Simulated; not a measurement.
# Ir4Ge4Cu4, PBE: a self-consistent calculation at fixed positions

Program: an electronic-structure code (development build), plane waves with its own PAW datasets. The cell is a known structure type with other elements put in, at an estimated volume. It was generated, and needn't be a real material.

## Input

Lengths are in Å, energies in eV and positions fractional. Keys for the starting density, mixing and convergence are left out.

```yaml
crystal:
  lattice:
    - [0.0, 4.779318, 3.549991]
    - [0.0, -4.779318, 3.549991]
    - [5.455585, 0.0, -3.549991]
  atoms:
    - { symbol: Ir, position: [0.65122, 0.62182, 0.27304] }
    - { symbol: Ir, position: [0.34878, 0.37818, 0.72696] }
    - { symbol: Ir, position: [0.12818, 0.59878, 0.22696] }
    - { symbol: Ir, position: [0.37182, 0.90122, 0.77304] }
    - { symbol: Ge, position: [0.7, 0.314, 0.97] }
    - { symbol: Ge, position: [0.344, 0.73, 0.03] }
    - { symbol: Ge, position: [0.48, 0.594, 0.53] }
    - { symbol: Ge, position: [0.064, 0.95, 0.47] }
    - { symbol: Cu, position: [0.8671, 0.5419, 0.7282] }
    - { symbol: Cu, position: [0.8137, 0.1389, 0.2718] }
    - { symbol: Cu, position: [0.8889, 0.0637, 0.7718] }
    - { symbol: Cu, position: [0.2919, 0.1171, 0.2282] }
kpoints:
  mp_grid: { grid: [4, 4, 4], shift: [0.0, 0.0, 0.0] }
magnetization:
  spin_polarized: false
scf:
  occupations: { method: fermi_dirac, width: 0.057 }
  lower_state_search: "off"
hamiltonian:
  pseudopotentials: { kind: paw }
  xc: pbe
basis:
  ecutwfc: 420
```

## Result

- Free energy: -91418.3450 eV per cell, -7618.1954 eV per atom (its zero depends on the PAW datasets)
- Energy extrapolated to zero smearing: -91418.3212 eV per cell
- Valence electrons: 200
- k-points at the start of the run: 18
- Spin: not polarised

Electrons near each atom are the smooth valence density's integral over a sphere (radii in Å: Ir 1.40, Ge 1.40, Cu 1.40). The spheres may overlap, only waves up to 11 Å⁻¹ are summed, and the values aren't ionic charges.

| Atom | Electrons |
|---|---|
| Ir 1 | 16.39 |
| Ir 2 | 16.39 |
| Ir 3 | 16.39 |
| Ir 4 | 16.39 |
| Ge 5 | 14.10 |
| Ge 6 | 14.10 |
| Ge 7 | 14.10 |
| Ge 8 | 14.10 |
| Cu 9 | 18.43 |
| Cu 10 | 18.43 |
| Cu 11 | 18.43 |
| Cu 12 | 18.43 |

Long-wave Fourier components of the smooth valence density, as its integral over the cell times exp(-iG·r), in electrons:

| h k l | d, Å | Re | Im |
|---|---|---|---|
| 1 0 0 | 5.052 | -0.66 | -1.91 |
| 0 1 0 | 5.052 | -1.91 | 0.66 |
| 0 1 -1 | 5.052 | -0.66 | -1.91 |
| 1 0 -1 | 5.052 | -1.91 | 0.66 |
| 1 -1 1 | 3.595 | -34.2 | 0.00 |
| 1 -1 -1 | 3.595 | -34.2 | 0.00 |
| 0 1 1 | 3.066 | -1.97 | -15.2 |
| 1 0 1 | 3.066 | -15.2 | 1.97 |
| 0 1 -2 | 3.066 | -15.2 | 1.97 |
| 1 0 -2 | 3.066 | -1.97 | -15.2 |
| 1 1 0 | 2.975 | 33.9 | -17.4 |
| 1 1 -2 | 2.975 | 33.9 | -17.4 |
| 2 0 -1 | 2.850 | 20.8 | -15.8 |
| 0 2 -1 | 2.850 | 20.8 | -15.8 |

This state isn't known to be the ground state.
